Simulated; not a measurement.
# Pr2C2O6, a composed functional: a self-consistent calculation at fixed positions

Program: an electronic-structure code (development build), plane waves with its own PAW datasets. The cell is a known structure type with other elements put in, at an estimated volume. It was generated, and needn't be a real material.

## Input

Lengths are in Å, energies in eV and positions fractional. Keys for the starting density, mixing and convergence are left out.

```yaml
crystal:
  lattice:
    - [2.56459098, 4.44200039, 0.0]
    - [-2.56459098, 4.44200039, 0.0]
    - [0.0, -2.96132958, 5.9191043]
  atoms:
    - { symbol: Pr, position: [0.0, 0.0, 0.0] }
    - { symbol: Pr, position: [0.5, 0.5, 0.5] }
    - { symbol: C, position: [0.25, 0.25, 0.75] }
    - { symbol: C, position: [0.75, 0.75, 0.25] }
    - { symbol: O, position: [0.512, 0.988, 0.75] }
    - { symbol: O, position: [0.25, 0.512, 0.75] }
    - { symbol: O, position: [0.988, 0.25, 0.75] }
    - { symbol: O, position: [0.488, 0.012, 0.25] }
    - { symbol: O, position: [0.75, 0.488, 0.25] }
    - { symbol: O, position: [0.012, 0.75, 0.25] }
kpoints:
  mp_grid: { grid: [4, 4, 3], shift: [0.0, 0.0, 0.5] }
magnetization:
  spin_polarized: false
scf:
  occupations: { method: fermi_dirac }
  lower_state_search: "off"
hamiltonian:
  pseudopotentials: { kind: paw }
  xc: { exchange: slater, correlation: lda }
basis:
  ecutwfc: 420
```

## Result

- Free energy: -17325.4036 eV per cell, -1732.5404 eV per atom (its zero depends on the PAW datasets)
- Energy extrapolated to zero smearing: -17324.8672 eV per cell
- Valence electrons: 70
- k-points at the start of the run: 17
- Spin: not polarised

Electrons near each atom are the smooth valence density's integral over a sphere (radii in Å: Pr 1.40, C 1.06, O 0.95). The spheres may overlap, only waves up to 11 Å⁻¹ are summed, and the values aren't ionic charges.

| Atom | Electrons |
|---|---|
| Pr 1 | 10.51 |
| Pr 2 | 10.51 |
| C 3 | 5.38 |
| C 4 | 5.38 |
| O 5 | 5.88 |
| O 6 | 5.88 |
| O 7 | 5.88 |
| O 8 | 5.88 |
| O 9 | 5.88 |
| O 10 | 5.88 |

Long-wave Fourier components of the smooth valence density, as its integral over the cell times exp(-iG·r), in electrons:

| h k l | d, Å | Re | Im |
|---|---|---|---|
| 0 1 -1 | 3.973 | 1.65 | 0.00 |
| 1 1 0 | 3.973 | 1.65 | 0.00 |
| 1 0 -1 | 3.973 | 1.65 | 0.00 |
| 0 1 1 | 3.140 | 24.1 | 0.00 |
| 1 1 -2 | 3.140 | 24.1 | 0.00 |
| 1 0 1 | 3.140 | 24.1 | 0.00 |
| 0 0 2 | 2.960 | -19.3 | 0.00 |
| 1 2 -1 | 2.565 | 3.29 | 0.00 |
| 1 -1 0 | 2.565 | 3.29 | 0.00 |
| 2 1 -1 | 2.565 | 3.29 | 0.00 |
| 1 2 0 | 2.353 | -15.8 | 0.00 |
| 1 2 -2 | 2.353 | 15.8 | 0.00 |
| 1 -1 1 | 2.353 | -15.8 | 0.00 |
| 1 -1 -1 | 2.353 | 15.8 | 0.00 |

This state isn't known to be the ground state.
